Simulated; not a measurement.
# Fe3Li3Pb3, a composed functional: a self-consistent calculation at fixed positions

Program: an electronic-structure code (development build), plane waves with its own PAW datasets. The cell is a known structure type with other elements put in, at an estimated volume. It was generated, and needn't be a real material.

## Input

Lengths are in Å, energies in eV and positions fractional. Keys for the starting density, mixing and convergence are left out.

```yaml
crystal:
  lattice:
    - [2.283926, 3.955873, 0.0]
    - [-2.283926, 3.955873, 0.0]
    - [0.0, 0.0, 10.143454]
  atoms:
    - { symbol: Fe, position: [0.0, 0.0, 0.3334] }
    - { symbol: Fe, position: [0.0, 0.0, 0.6666] }
    - { symbol: Fe, position: [0.0, 0.0, 0.0] }
    - { symbol: Li, position: [0.3333, 0.3334, 0.196] }
    - { symbol: Li, position: [0.3334, 0.3333, 0.804] }
    - { symbol: Li, position: [0.6667, 0.6666, 0.5] }
    - { symbol: Pb, position: [0.6667, 0.6666, 0.1544] }
    - { symbol: Pb, position: [0.6666, 0.6667, 0.8456] }
    - { symbol: Pb, position: [0.3333, 0.3334, 0.5] }
kpoints:
  mp_grid: { grid: [5, 5, 2], shift: [0.0, 0.0, 0.5] }
magnetization:
  spin_polarized: false
scf:
  occupations: { method: methfessel_paxton, width: 0.1616 }
  lower_state_search: "off"
hamiltonian:
  pseudopotentials: { kind: paw }
  xc: { exchange: r2scan, correlation: pbesol }
basis:
  ecutwfc: 500
```

## Result

- Free energy: -49883.6613 eV per cell, -5542.6290 eV per atom (its zero depends on the PAW datasets)
- Energy extrapolated to zero smearing: -49883.6592 eV per cell
- Valence electrons: 99
- k-points at the start of the run: 25
- Spin: not polarised

Electrons near each atom are the smooth valence density's integral over a sphere (radii in Å: Fe 1.40, Li 1.40, Pb 1.40). The spheres may overlap, only waves up to 11 Å⁻¹ are summed, and the values aren't ionic charges.

| Atom | Electrons |
|---|---|
| Fe 1 | 15.01 |
| Fe 2 | 15.01 |
| Fe 3 | 15.06 |
| Li 4 | 2.78 |
| Li 5 | 2.78 |
| Li 6 | 2.79 |
| Pb 7 | 12.08 |
| Pb 8 | 12.08 |
| Pb 9 | 12.11 |

Long-wave Fourier components of the smooth valence density, as its integral over the cell times exp(-iG·r), in electrons:

| h k l | d, Å | Re | Im |
|---|---|---|---|
| 0 0 1 | 10.143 | 0.74 | 0.00 |
| 0 0 2 | 5.072 | 1.79 | 0.00 |
| 1 0 0 | 3.956 | 21.6 | 6.35 |
| 0 1 0 | 3.956 | 21.6 | 6.35 |
| 1 1 0 | 3.956 | 21.6 | -6.35 |
| 1 0 1 | 3.686 | -0.22 | 13.7 |
| 1 0 -1 | 3.686 | -0.22 | 13.7 |
| 0 1 1 | 3.686 | -0.21 | 13.7 |
| 0 1 -1 | 3.686 | -0.21 | 13.7 |
| 1 1 1 | 3.686 | -0.22 | -13.7 |
| 1 1 -1 | 3.686 | -0.22 | -13.7 |
| 0 0 3 | 3.381 | 6.30 | 0.00 |
| 0 1 2 | 3.119 | -0.50 | -7.47 |
| 0 1 -2 | 3.119 | -0.50 | -7.48 |

This state isn't known to be the ground state.
